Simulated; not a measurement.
# NaCl, a composed functional: a self-consistent calculation at fixed positions

Program: an electronic-structure code (development build), plane waves with its own PAW datasets. The cell is a known structure type with other elements put in, at an estimated volume. It was generated, and needn't be a real material.

## Input

Lengths are in Å, energies in eV and positions fractional. Keys for the starting density, mixing and convergence are left out.

```yaml
crystal:
  lattice:
    - [0.0, 2.891877, 2.891877]
    - [2.891877, 0.0, 2.891877]
    - [2.891877, 2.891877, 0.0]
  atoms:
    - { symbol: Na, position: [0.0, 0.0, 0.0] }
    - { symbol: Cl, position: [0.5, 0.5, 0.5] }
kpoints:
  mp_grid: { grid: [5, 5, 5], shift: [0.0, 0.0, 0.0] }
magnetization:
  spin_polarized: false
scf:
  occupations: { method: gaussian, width: 0.0681 }
  lower_state_search: "off"
hamiltonian:
  pseudopotentials: { kind: paw }
  xc: { exchange: pbe, correlation: lyp }
basis:
  ecutwfc: 420
```

## Result

- Free energy: -2571.9988 eV per cell, -1285.9994 eV per atom (its zero depends on the PAW datasets)
- Energy extrapolated to zero smearing: -2571.9988 eV per cell
- Valence electrons: 16
- k-points at the start of the run: 10
- Spin: not polarised

Electrons near each atom are the smooth valence density's integral over a sphere (radii in Å: Na 1.40, Cl 1.28). The spheres may overlap, only waves up to 11 Å⁻¹ are summed, and the values aren't ionic charges.

| Atom | Electrons |
|---|---|
| Na 1 | 8.22 |
| Cl 2 | 6.22 |

Long-wave Fourier components of the smooth valence density, as its integral over the cell times exp(-iG·r), in electrons:

| h k l | d, Å | Re | Im |
|---|---|---|---|
| 0 0 1 | 3.339 | 2.83 | 0.00 |
| 0 1 0 | 3.339 | 2.83 | 0.00 |
| 1 0 0 | 3.339 | 2.83 | 0.00 |
| 1 1 1 | 3.339 | 2.83 | 0.00 |
| 0 1 1 | 2.892 | 9.91 | 0.00 |
| 1 0 1 | 2.892 | 9.91 | 0.00 |
| 1 1 0 | 2.892 | 9.91 | 0.00 |
| 0 1 -1 | 2.045 | 6.89 | 0.00 |
| 1 0 -1 | 2.045 | 6.89 | 0.00 |
| 1 1 2 | 2.045 | 6.89 | 0.00 |
| 1 2 1 | 2.045 | 6.89 | 0.00 |
| 1 -1 0 | 2.045 | 6.89 | 0.00 |
| 2 1 1 | 2.045 | 6.89 | 0.00 |
| 0 1 2 | 1.744 | 3.99 | 0.00 |

This state isn't known to be the ground state.
